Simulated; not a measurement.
# O2Pd2, a composed functional: a self-consistent calculation at fixed positions

Program: an electronic-structure code (development build), plane waves with its own PAW datasets. The cell is disordered. It was generated, and needn't be a real material.

## Input

Lengths are in Å, energies in eV and positions fractional. Keys for the starting density, mixing and convergence are left out.

```yaml
crystal:
  lattice:
    - [3.974426, -0.069684, 0.455549]
    - [0.604992, 3.931658, 0.166107]
    - [-0.73367, 0.450883, 3.368343]
  atoms:
    - { symbol: O, position: [0.951147, 0.642098, 0.660315] }
    - { symbol: O, position: [0.369053, 0.396637, 0.501477] }
    - { symbol: Pd, position: [0.460034, 0.757333, 0.953768] }
    - { symbol: Pd, position: [0.92733, 0.157734, 0.227222] }
kpoints:
  mp_grid: { grid: [5, 5, 5], shift: [0.0, 0.5, 0.0] }
magnetization:
  spin_polarized: false
scf:
  occupations: { method: fermi_dirac }
  lower_state_search: "off"
hamiltonian:
  pseudopotentials: { kind: paw }
  xc: { exchange: b88, correlation: pbe }
basis:
  ecutwfc: 420
```

## Result

- Free energy: -15111.0103 eV per cell, -3777.7526 eV per atom (its zero depends on the PAW datasets)
- Energy extrapolated to zero smearing: -15110.9249 eV per cell
- Valence electrons: 48
- k-points at the start of the run: 63
- Spin: not polarised

Electrons near each atom are the smooth valence density's integral over a sphere (radii in Å: O 0.95, Pd 1.40). The spheres may overlap, only waves up to 11 Å⁻¹ are summed, and the values aren't ionic charges.

| Atom | Electrons |
|---|---|
| O 1 | 5.35 |
| O 2 | 5.35 |
| Pd 3 | 16.97 |
| Pd 4 | 16.91 |

Long-wave Fourier components of the smooth valence density, as the integral over the cell of the density times exp(-iG·r), in electrons:

| h k l | d, Å | Re | Im |
|---|---|---|---|
| 1 0 0 | 3.933 | 0.39 | 0.53 |
| 0 1 0 | 3.897 | 1.09 | 3.04 |
| 0 0 1 | 3.418 | 6.80 | -4.96 |
| 1 1 0 | 3.010 | 9.17 | -10.5 |
| 0 1 1 | 2.789 | -8.78 | 1.94 |
| 1 0 -1 | 2.753 | -12.4 | 9.73 |
| 1 -1 0 | 2.576 | 0.73 | 16.7 |
| 1 0 1 | 2.436 | -3.07 | -7.82 |
| 0 1 -1 | 2.395 | 18.0 | 15.4 |
| 1 1 1 | 2.287 | 0.39 | -22.9 |
| 1 -1 -1 | 2.264 | -13.9 | 13.2 |
| 1 1 -1 | 2.233 | 7.44 | -3.81 |
| 2 0 0 | 1.966 | 12.9 | 13.8 |
| 0 2 0 | 1.948 | -9.80 | -5.98 |

This state isn't known to be the ground state.
